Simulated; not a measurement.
# Nd2O3, PBE +U with spin-orbit coupling: a self-consistent calculation at fixed positions

Program: an electronic-structure code (development build), plane waves with its own PAW datasets. The cell is strained, with displaced atoms. It was generated, and needn't be a real material.

## Input

Lengths are in Å, energies in eV and positions fractional. Keys for the starting density, mixing and convergence are left out.

```yaml
crystal:
  lattice:
    - [3.949872, -0.023731, 0.011005]
    - [-1.995488, 3.443025, 0.00554]
    - [0.017224, 0.019957, 6.192166]
  atoms:
    - { symbol: Nd, position: [0.317998, 0.653764, 0.243858], spin: 3, spin_axis: [0.00278, 0.00322, 0.99999] }
    - { symbol: Nd, position: [0.626054, 0.31414, 0.762336], spin: -3, spin_axis: [0.00278, 0.00322, 0.99999] }
    - { symbol: O, position: [0.22359, 0.270377, 0.996179] }
    - { symbol: O, position: [0.777329, 0.019318, 0.016136] }
    - { symbol: O, position: [0.999748, 0.768661, 0.971276] }
kpoints:
  mp_grid: { grid: [5, 5, 3], shift: [0.0, 0.5, 0.0] }
magnetization:
  noncollinear: true
  spin_orbit: true
scf:
  occupations: { method: gaussian, width: 0.1189 }
hamiltonian:
  pseudopotentials: { kind: paw_fr }
  xc: pbe
  hubbard:
    projectors: all-electron-ortho-atomic
    sites: [{ species: Nd, l: f, u_eff: 4.12 }]
basis:
  ecutwfc: 420
```

## Result

- Free energy: -16371.4999 eV per cell, -3274.3000 eV per atom (its zero depends on the PAW datasets)
- Energy extrapolated to zero smearing: -16371.4891 eV per cell
- Valence electrons: 46
- k-points at the start of the run: 75
- Spin: spinor wavefunctions
- Total spin moment of the cell: about (-1.8, 0.4, 5.8) μB

Electrons near each atom are the smooth valence density's integral over a sphere (radii in Å: Nd 1.40, O 0.95). The spheres may overlap, only waves up to 11 Å⁻¹ are summed, and the values aren't ionic charges. The spin moments are the program's own, under a smooth weight round each atom that overlaps its neighbours', so an atom can show some of a neighbour's spin and they needn't add up to the total.

| Atom | Electrons | Spin moment (x, y, z), μB |
|---|---|---|
| Nd 1 | 11.80 | -0.86, 0.29, 2.62 |
| Nd 2 | 11.86 | -0.79, 0.08, 2.64 |
| O 3 | 5.88 | -0.01, 0.00, 0.04 |
| O 4 | 5.81 | 0.01, -0.01, -0.04 |
| O 5 | 5.78 | 0.01, -0.01, -0.04 |

Eigenvalues of the Hubbard occupation matrices (spin and orbital together):

- Nd 1 4f: 0.01 0.01 0.01 0.01 0.01 0.02 0.02 0.03 0.03 0.04 0.07 0.99 0.99 0.99
- Nd 2 4f: 0.01 0.01 0.01 0.01 0.01 0.02 0.03 0.03 0.04 0.05 0.06 0.99 0.99 0.99

Long-wave Fourier components of the smooth valence density, as the integral over the cell of the density times exp(-iG·r), in electrons:

| h k l | d, Å | Re | Im |
|---|---|---|---|
| 0 0 1 | 6.192 | 18.0 | 0.56 |
| 1 -1 0 | 3.441 | -1.64 | 0.77 |
| 0 1 0 | 3.431 | -2.81 | -1.25 |
| 1 0 0 | 3.405 | -2.24 | -1.51 |
| 0 0 2 | 3.096 | -0.24 | 1.47 |
| 1 -1 1 | 3.010 | 17.5 | 2.05 |
| 0 1 1 | 3.009 | 14.5 | 0.03 |
| 1 -1 -1 | 3.006 | -8.58 | -0.07 |
| 1 0 1 | 2.994 | -4.91 | -1.06 |
| 0 1 -1 | 2.993 | -6.94 | -1.54 |
| 1 0 -1 | 2.974 | 15.1 | 1.17 |
| 0 1 2 | 2.306 | 7.06 | -0.90 |
| 1 -1 2 | 2.303 | 10.5 | 1.58 |
| 1 0 2 | 2.300 | 9.34 | 1.68 |

This state isn't known to be the ground state. An open f shell has many self-consistent states, and a run often ends in a higher one.
